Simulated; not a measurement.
# Ba2FeWO6, B3LYP5: a self-consistent calculation at fixed positions

Program: an electronic-structure code (development build), plane waves with its own PAW datasets. The cell is a known structure type with other elements put in, then strained and with its atoms displaced. It was generated, and needn't be a real material.

## Input

Lengths are in Å, energies in eV and positions fractional. Keys for the starting density, mixing and convergence are left out.

```yaml
crystal:
  lattice:
    - [-0.132666, 4.062926, 4.021171]
    - [4.008168, 0.01696, 3.871545]
    - [3.957259, 3.86239, 0.06787]
  atoms:
    - { symbol: Ba, position: [0.25799, 0.241026, 0.251918] }
    - { symbol: Ba, position: [0.75457, 0.743264, 0.749947] }
    - { symbol: Fe, position: [0.49932, 0.502409, 0.49749] }
    - { symbol: W, position: [0.002519, 0.00726, 0.993644] }
    - { symbol: O, position: [0.745326, 0.246225, 0.240716] }
    - { symbol: O, position: [0.239713, 0.758922, 0.244351] }
    - { symbol: O, position: [0.256703, 0.753163, 0.74511] }
    - { symbol: O, position: [0.752574, 0.242127, 0.762149] }
    - { symbol: O, position: [0.24259, 0.223241, 0.763409] }
    - { symbol: O, position: [0.749954, 0.767243, 0.242658] }
kpoints:
  mp_grid: { grid: [2, 3, 3], shift: [0, 0, 0] }
magnetization:
  spin_polarized: false
scf:
  occupations: { method: fermi_dirac, width: 0.0496 }
hamiltonian:
  pseudopotentials: { kind: paw }
  xc: b3lyp5
basis:
  ecutwfc: 420
```

## Result

The hybrid ran on the mesh above. Its free energy and density were then corrected to a 4×4×4 mesh, by adding the change that a BLYP run showed between the two meshes.

- Free energy: -30211.0921 eV per cell, -3021.1092 eV per atom (its zero depends on the PAW datasets)
- Valence electrons: 86
- k-points at the start of the run: 10
- Spin: not polarised

Electrons near each atom are the smooth valence density's integral over a sphere (radii in Å: Ba 1.40, Fe 1.40, W 1.40, O 0.95). The spheres may overlap, only waves up to 11 Å⁻¹ are summed, and the values aren't ionic charges.

| Atom | Electrons |
|---|---|
| Ba 1 | 7.45 |
| Ba 2 | 7.45 |
| Fe 3 | 15.95 |
| W 4 | 13.55 |
| O 5 | 5.79 |
| O 6 | 5.81 |
| O 7 | 5.77 |
| O 8 | 5.81 |
| O 9 | 5.89 |
| O 10 | 5.81 |

Long-wave Fourier components of the smooth valence density, as its integral over the cell times exp(-iG·r), in electrons:

| h k l | d, Å | Re | Im |
|---|---|---|---|
| 1 0 0 | 4.771 | -3.28 | -0.16 |
| 1 1 1 | 4.568 | -1.14 | -0.15 |
| 0 1 0 | 4.534 | -1.19 | -0.13 |
| 0 0 1 | 4.459 | -2.22 | 0.12 |
| 0 1 1 | 4.045 | 21.9 | -1.14 |
| 1 0 1 | 3.947 | 21.9 | 1.35 |
| 1 1 0 | 3.907 | 22.0 | -1.17 |
| 1 -1 0 | 2.891 | 15.4 | -0.37 |
| 2 1 1 | 2.856 | 15.3 | -0.81 |
| 1 0 -1 | 2.837 | 15.1 | -0.24 |
| 1 2 1 | 2.785 | 15.0 | -1.17 |
| 1 1 2 | 2.763 | 14.6 | -0.09 |
| 0 1 -1 | 2.704 | 14.3 | -1.48 |
| 1 -1 -1 | 2.483 | -4.56 | -0.08 |

This state isn't known to be the ground state.
